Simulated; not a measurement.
# La6Sb2O6, r2SCAN: a self-consistent calculation at fixed positions

Program: an electronic-structure code (development build), plane waves with its own PAW datasets. The cell is a known structure type with other elements put in, at an estimated volume. It was generated, and needn't be a real material.

## Input

Lengths are in Å, energies in eV and positions fractional. Keys for the starting density, mixing and convergence are left out.

```yaml
crystal:
  lattice:
    - [0.0, 3.970172, 0.0]
    - [6.760427, -1.985086, 0.0]
    - [-1.005038, 1.985086, -10.644382]
  atoms:
    - { symbol: La, position: [0.11969, 0.79598, 0.5566] }
    - { symbol: La, position: [0.88031, 0.20402, 0.4434] }
    - { symbol: La, position: [0.3433, 0.89338, 0.20678] }
    - { symbol: La, position: [0.6567, 0.10662, 0.79322] }
    - { symbol: La, position: [0.87231, 0.6449, 0.90028] }
    - { symbol: La, position: [0.12769, 0.3551, 0.09972] }
    - { symbol: Sb, position: [0.38102, 0.44304, 0.681] }
    - { symbol: Sb, position: [0.61898, 0.55696, 0.319] }
    - { symbol: O, position: [0.3101, 0.0292, 0.409] }
    - { symbol: O, position: [0.6899, 0.9708, 0.591] }
    - { symbol: O, position: [0.3346, 0.6872, 0.018] }
    - { symbol: O, position: [0.6654, 0.3128, 0.982] }
    - { symbol: O, position: [0.935, 0.069, 0.199] }
    - { symbol: O, position: [0.065, 0.931, 0.801] }
kpoints:
  mp_grid: { grid: [5, 3, 2], shift: [0.5, 0.0, 0.0] }
magnetization:
  spin_polarized: false
scf:
  occupations: { method: fermi_dirac }
  lower_state_search: "off"
hamiltonian:
  pseudopotentials: { kind: paw }
  xc: r2scan
basis:
  ecutwfc: 500
```

## Result

- Free energy: -54024.6451 eV per cell, -3858.9032 eV per atom (its zero depends on the PAW datasets)
- Energy extrapolated to zero smearing: -54024.6447 eV per cell
- Valence electrons: 132
- k-points at the start of the run: 16
- Spin: not polarised

Electrons near each atom are the smooth valence density's integral over a sphere (radii in Å: La 1.40, Sb 1.40, O 0.95). The spheres may overlap, only waves up to 11 Å⁻¹ are summed, and the values aren't ionic charges.

| Atom | Electrons |
|---|---|
| La 1 | 8.28 |
| La 2 | 8.28 |
| La 3 | 8.38 |
| La 4 | 8.38 |
| La 5 | 8.33 |
| La 6 | 8.33 |
| Sb 7 | 13.32 |
| Sb 8 | 13.32 |
| O 9 | 5.81 |
| O 10 | 5.81 |
| O 11 | 5.75 |
| O 12 | 5.75 |
| O 13 | 5.75 |
| O 14 | 5.75 |

Long-wave Fourier components of the smooth valence density, as its integral over the cell times exp(-iG·r), in electrons:

| h k l | d, Å | Re | Im |
|---|---|---|---|
| 0 0 1 | 10.644 | -3.80 | 0.00 |
| 0 1 0 | 6.731 | -0.06 | 0.00 |
| 0 1 -1 | 5.947 | -9.99 | 0.00 |
| 0 1 1 | 5.462 | -8.43 | 0.00 |
| 0 0 2 | 5.322 | -6.71 | 0.00 |
| 0 1 -2 | 4.380 | 0.46 | 0.00 |
| 0 1 2 | 3.996 | -3.89 | 0.00 |
| 1 0 0 | 3.766 | -5.54 | 0.00 |
| 1 -1 1 | 3.766 | -5.54 | 0.00 |
| 1 0 1 | 3.731 | 4.45 | 0.00 |
| 1 -1 0 | 3.731 | 4.45 | 0.00 |
| 0 0 3 | 3.548 | 6.61 | 0.00 |
| 1 0 -1 | 3.393 | 4.08 | 0.00 |
| 1 -1 2 | 3.393 | 4.08 | 0.00 |

This state isn't known to be the ground state.
